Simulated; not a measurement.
# CoTiO3, a composed functional: a self-consistent calculation at fixed positions

Program: an electronic-structure code (development build), plane waves with its own PAW datasets. The cell is a known structure type with other elements put in, at an estimated volume. It was generated, and needn't be a real material.

## Input

Lengths are in Å, energies in eV and positions fractional. Keys for the starting density, mixing and convergence are left out.

```yaml
crystal:
  lattice:
    - [3.52926905, 0.0, 0.0]
    - [0.0, 3.52926905, 0.0]
    - [0.0, 0.0, 3.52926905]
  atoms:
    - { symbol: Co, position: [0.0, 0.0, 0.0], spin: 3.0 }
    - { symbol: Ti, position: [0.5, 0.5, 0.5], spin: 1.0 }
    - { symbol: O, position: [0.0, 0.5, 0.5], spin: 0.0 }
    - { symbol: O, position: [0.5, 0.0, 0.5], spin: 0.0 }
    - { symbol: O, position: [0.5, 0.5, 0.0], spin: 0.0 }
kpoints:
  mp_grid: { grid: [5, 5, 5], shift: [0, 0, 0] }
magnetization:
  spin_polarized: true
scf:
  occupations: { method: fermi_dirac, width: 0.0869 }
hamiltonian:
  pseudopotentials: { kind: paw }
  xc: { exchange: pbe, correlation: pbe, exx: { coeff: 0.119 } }
basis:
  ecutwfc: 420
```

## Result

- Free energy: -9325.8442 eV per cell, -1865.1688 eV per atom (its zero depends on the PAW datasets)
- Energy extrapolated to zero smearing: -9325.8441 eV per cell
- Valence electrons: 47
- k-points at the start of the run: 10
- Spin: collinear
- Total spin moment of the cell: about 3.0 μB

Electrons near each atom are the smooth valence density's integral over a sphere (radii in Å: Co 1.39, Ti 1.40, O 0.95). The spheres may overlap, only waves up to 11 Å⁻¹ are summed, and the values aren't ionic charges. The spin moments are the program's own, from other spheres that don't overlap.

| Atom | Electrons | Spin moment, μB |
|---|---|---|
| Co 1 | 15.73 | 2.70 |
| Ti 2 | 14.67 | 0.00 |
| O 3 | 5.95 | 0.08 |
| O 4 | 5.95 | 0.08 |
| O 5 | 5.95 | 0.08 |

Long-wave Fourier components of the smooth valence density, as the integral over the cell of the density times exp(-iG·r), in electrons:

| h k l | d, Å | Re | Im |
|---|---|---|---|
| 0 0 1 | 3.529 | 0.24 | 0.00 |
| 0 1 0 | 3.529 | 0.24 | 0.00 |
| 1 0 0 | 3.529 | 0.24 | 0.00 |
| 0 1 1 | 2.496 | 13.4 | 0.00 |
| 0 1 -1 | 2.496 | 13.4 | 0.00 |
| 1 0 1 | 2.496 | 13.4 | 0.00 |
| 1 0 -1 | 2.496 | 13.4 | 0.00 |
| 1 1 0 | 2.496 | 13.4 | 0.00 |
| 1 -1 0 | 2.496 | 13.4 | 0.00 |
| 1 1 1 | 2.038 | 14.3 | 0.00 |
| 1 1 -1 | 2.038 | 14.3 | 0.00 |
| 1 -1 1 | 2.038 | 14.3 | 0.00 |
| 1 -1 -1 | 2.038 | 14.3 | 0.00 |
| 0 0 2 | 1.765 | 20.4 | 0.00 |

This state isn't known to be the ground state. A hybrid can settle in a wrong state on a partly filled d or f shell, so these values are doubtful.
